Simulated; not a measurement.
# Si2HoCr2, PBE: a self-consistent calculation at fixed positions

Program: an electronic-structure code (development build), plane waves with its own PAW datasets. The cell matches entry 1521632 of the Crystallography Open Database, at 1.023 times its volume per atom.

## Input

Lengths are in Å, energies in eV and positions fractional. Keys for the starting density, mixing and convergence are left out.

```yaml
crystal:
  lattice:
    - [0.0, 3.923101, 0.0]
    - [3.923101, 0.0, 0.0]
    - [1.961551, 1.961551, -5.343619]
  atoms:
    - { symbol: Si, position: [0.3861, 0.3861, 0.2278] }
    - { symbol: Si, position: [0.6139, 0.6139, 0.7722] }
    - { symbol: Ho, position: [0.0, 0.0, 0.0] }
    - { symbol: Cr, position: [0.75, 0.25, 0.5] }
    - { symbol: Cr, position: [0.25, 0.75, 0.5] }
kpoints:
  mp_grid: { grid: [5, 5, 4], shift: [0.5, 0.5, 0.5] }
magnetization:
  spin_polarized: false
scf:
  occupations: { method: fermi_dirac }
  lower_state_search: "off"
hamiltonian:
  pseudopotentials: { kind: paw }
  xc: pbe
basis:
  ecutwfc: 420
```

## Result

- Free energy: -19345.8869 eV per cell, -3869.1774 eV per atom (its zero depends on the PAW datasets)
- Energy extrapolated to zero smearing: -19345.4801 eV per cell
- Valence electrons: 57
- k-points at the start of the run: 30
- Spin: not polarised

Electrons near each atom are the smooth valence density's integral over a sphere (radii in Å: Si 1.40, Ho 1.40, Cr 1.40). The spheres may overlap, only waves up to 11 Å⁻¹ are summed, and the values aren't ionic charges.

| Atom | Electrons |
|---|---|
| Si 1 | 3.73 |
| Si 2 | 3.73 |
| Ho 3 | 18.98 |
| Cr 4 | 13.53 |
| Cr 5 | 13.53 |

Long-wave Fourier components of the smooth valence density, as its integral over the cell times exp(-iG·r), in electrons:

| h k l | d, Å | Re | Im |
|---|---|---|---|
| 0 0 1 | 5.344 | -5.78 | 0.00 |
| 0 1 0 | 3.683 | 12.7 | 0.00 |
| 0 1 1 | 3.683 | 12.7 | 0.00 |
| 1 0 0 | 3.683 | 12.7 | 0.00 |
| 1 0 1 | 3.683 | 12.7 | 0.00 |
| 1 1 1 | 2.774 | -3.20 | 0.00 |
| 1 -1 0 | 2.774 | -3.20 | 0.00 |
| 0 0 2 | 2.672 | 28.1 | 0.00 |
| 0 1 2 | 2.637 | 13.1 | 0.00 |
| 1 0 2 | 2.637 | 13.1 | 0.00 |
| 0 1 -1 | 2.637 | 13.1 | 0.00 |
| 1 0 -1 | 2.637 | 13.1 | 0.00 |
| 1 1 2 | 2.462 | 27.8 | 0.00 |
| 1 -1 1 | 2.462 | 27.8 | 0.00 |

This state isn't known to be the ground state.
